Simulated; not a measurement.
# Fe4As4S4, PBE: a self-consistent calculation at fixed positions

Program: an electronic-structure code (development build), plane waves with its own PAW datasets. The cell is strained, with displaced atoms. It was generated, and needn't be a real material.

## Input

Lengths are in Å, energies in eV and positions fractional. Keys for the starting density, mixing and convergence are left out.

```yaml
crystal:
  lattice:
    - [5.714319, 0.137912, -0.110963]
    - [0.136066, 5.494357, 0.063423]
    - [-2.220266, 0.008688, 5.684832]
  atoms:
    - { symbol: Fe, position: [0.303778, 0.972769, 0.288651] }
    - { symbol: Fe, position: [0.747546, 0.491829, 0.21381] }
    - { symbol: Fe, position: [0.7441, 0.96408, 0.700646] }
    - { symbol: Fe, position: [0.277016, 0.490803, 0.766394] }
    - { symbol: As, position: [0.134965, 0.140977, 0.87357] }
    - { symbol: As, position: [0.842004, 0.653053, 0.5944] }
    - { symbol: As, position: [0.870121, 0.84153, 0.127618] }
    - { symbol: As, position: [0.149834, 0.372996, 0.383476] }
    - { symbol: S, position: [0.67553, 0.158213, 0.3042] }
    - { symbol: S, position: [0.306598, 0.637076, 0.147445] }
    - { symbol: S, position: [0.338122, 0.874358, 0.704354] }
    - { symbol: S, position: [0.669058, 0.38703, 0.825129] }
kpoints:
  mp_grid: { grid: [4, 4, 3], shift: [0.0, 0.0, 0.5] }
magnetization:
  spin_polarized: false
scf:
  occupations: { method: fermi_dirac }
  lower_state_search: "off"
hamiltonian:
  pseudopotentials: { kind: paw }
  xc: pbe
basis:
  ecutwfc: 420
```

## Result

- Free energy: -40956.0188 eV per cell, -3413.0016 eV per atom (its zero depends on the PAW datasets)
- Energy extrapolated to zero smearing: -40955.9537 eV per cell
- Valence electrons: 148
- k-points at the start of the run: 26
- Spin: not polarised

Electrons near each atom are the smooth valence density's integral over a sphere (radii in Å: Fe 1.40, As 1.40, S 1.32). The spheres may overlap, only waves up to 11 Å⁻¹ are summed, and the values aren't ionic charges.

| Atom | Electrons |
|---|---|
| Fe 1 | 16.21 |
| Fe 2 | 16.78 |
| Fe 3 | 16.47 |
| Fe 4 | 16.48 |
| As 5 | 14.27 |
| As 6 | 14.67 |
| As 7 | 14.25 |
| As 8 | 14.33 |
| S 9 | 5.57 |
| S 10 | 5.59 |
| S 11 | 5.46 |
| S 12 | 5.46 |

Long-wave Fourier components of the smooth valence density, as its integral over the cell times exp(-iG·r), in electrons:

| h k l | d, Å | Re | Im |
|---|---|---|---|
| 0 0 1 | 5.639 | -3.41 | -0.95 |
| 0 1 0 | 5.488 | -2.52 | 6.19 |
| 1 0 0 | 5.277 | 15.9 | 1.03 |
| 1 0 -1 | 4.899 | -1.40 | -1.20 |
| 0 1 1 | 3.980 | 6.77 | -0.22 |
| 1 1 0 | 3.911 | -21.4 | 0.42 |
| 0 1 -1 | 3.888 | 4.88 | -3.82 |
| 1 1 -1 | 3.710 | 42.8 | -3.99 |
| 1 -1 0 | 3.705 | 18.1 | -0.64 |
| 1 -1 -1 | 3.602 | 41.4 | -16.5 |
| 1 0 1 | 3.278 | 2.89 | -1.50 |
| 1 0 -2 | 3.011 | -31.7 | 4.03 |
| 1 1 1 | 2.875 | -6.93 | -2.21 |
| 2 0 -1 | 2.843 | -0.19 | 0.17 |

This state isn't known to be the ground state.
